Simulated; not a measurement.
# In3AuPd2Gd3, PBE: a self-consistent calculation at fixed positions

Program: an electronic-structure code (development build), plane waves with its own PAW datasets. The cell is a crystal's, with a point defect. It was generated, and needn't be a real material.

## Input

Lengths are in Å, energies in eV and positions fractional. Keys for the starting density, mixing and convergence are left out.

```yaml
crystal:
  lattice:
    - [3.971811, 6.869566, 0.006662]
    - [-3.97522, 6.871535, 0.00456]
    - [0.001031, 0.003176, 3.89495]
  atoms:
    - { symbol: In, position: [0.209241, 0.791826, 0.982563] }
    - { symbol: In, position: [0.770521, 0.957877, 0.926185] }
    - { symbol: In, position: [0.994779, 0.246263, 0.019247] }
    - { symbol: Au, position: [0.982358, 0.016588, 0.516928] }
    - { symbol: Pd, position: [0.373584, 0.308524, 0.018335] }
    - { symbol: Pd, position: [0.618909, 0.677697, 0.086789] }
    - { symbol: Gd, position: [0.638011, 0.382979, 0.491563] }
    - { symbol: Gd, position: [0.389345, 0.018841, 0.481584] }
    - { symbol: Gd, position: [0.993798, 0.576037, 0.452941] }
kpoints:
  mp_grid: { grid: [3, 3, 5], shift: [0.0, 0.0, 0.0] }
magnetization:
  spin_polarized: false
scf:
  occupations: { method: fermi_dirac }
  lower_state_search: "off"
hamiltonian:
  pseudopotentials: { kind: paw }
  xc: pbe
basis:
  ecutwfc: 420
```

## Result

- Free energy: -71868.8324 eV per cell, -7985.4258 eV per atom (its zero depends on the PAW datasets)
- Energy extrapolated to zero smearing: -71867.5161 eV per cell
- Valence electrons: 148
- k-points at the start of the run: 23
- Spin: not polarised

Electrons near each atom are the smooth valence density's integral over a sphere (radii in Å: In 1.40, Au 1.40, Pd 1.40, Gd 1.40). The spheres may overlap, only waves up to 11 Å⁻¹ are summed, and the values aren't ionic charges.

| Atom | Electrons |
|---|---|
| In 1 | 11.59 |
| In 2 | 11.60 |
| In 3 | 11.65 |
| Au 4 | 18.20 |
| Pd 5 | 17.20 |
| Pd 6 | 17.26 |
| Gd 7 | 15.89 |
| Gd 8 | 15.85 |
| Gd 9 | 15.80 |

Long-wave Fourier components of the smooth valence density, as its integral over the cell times exp(-iG·r), in electrons:

| h k l | d, Å | Re | Im |
|---|---|---|---|
| 0 1 0 | 6.881 | 8.20 | -4.99 |
| 1 0 0 | 6.878 | 2.72 | 4.56 |
| 1 1 0 | 6.870 | 4.26 | -4.84 |
| 1 -1 0 | 3.974 | 14.7 | -12.7 |
| 1 2 0 | 3.969 | 17.2 | -4.64 |
| 2 1 0 | 3.968 | 18.1 | 13.7 |
| 0 0 1 | 3.895 | 0.66 | -9.15 |
| 0 2 0 | 3.440 | 6.01 | 3.22 |
| 2 0 0 | 3.439 | 18.1 | 2.39 |
| 2 2 0 | 3.435 | 9.21 | -7.10 |
| 1 0 1 | 3.391 | -12.8 | -0.28 |
| 1 1 1 | 3.391 | -14.5 | 11.0 |
| 0 1 1 | 3.390 | -2.79 | 15.8 |
| 0 1 -1 | 3.389 | -8.46 | -5.77 |

This state isn't known to be the ground state.
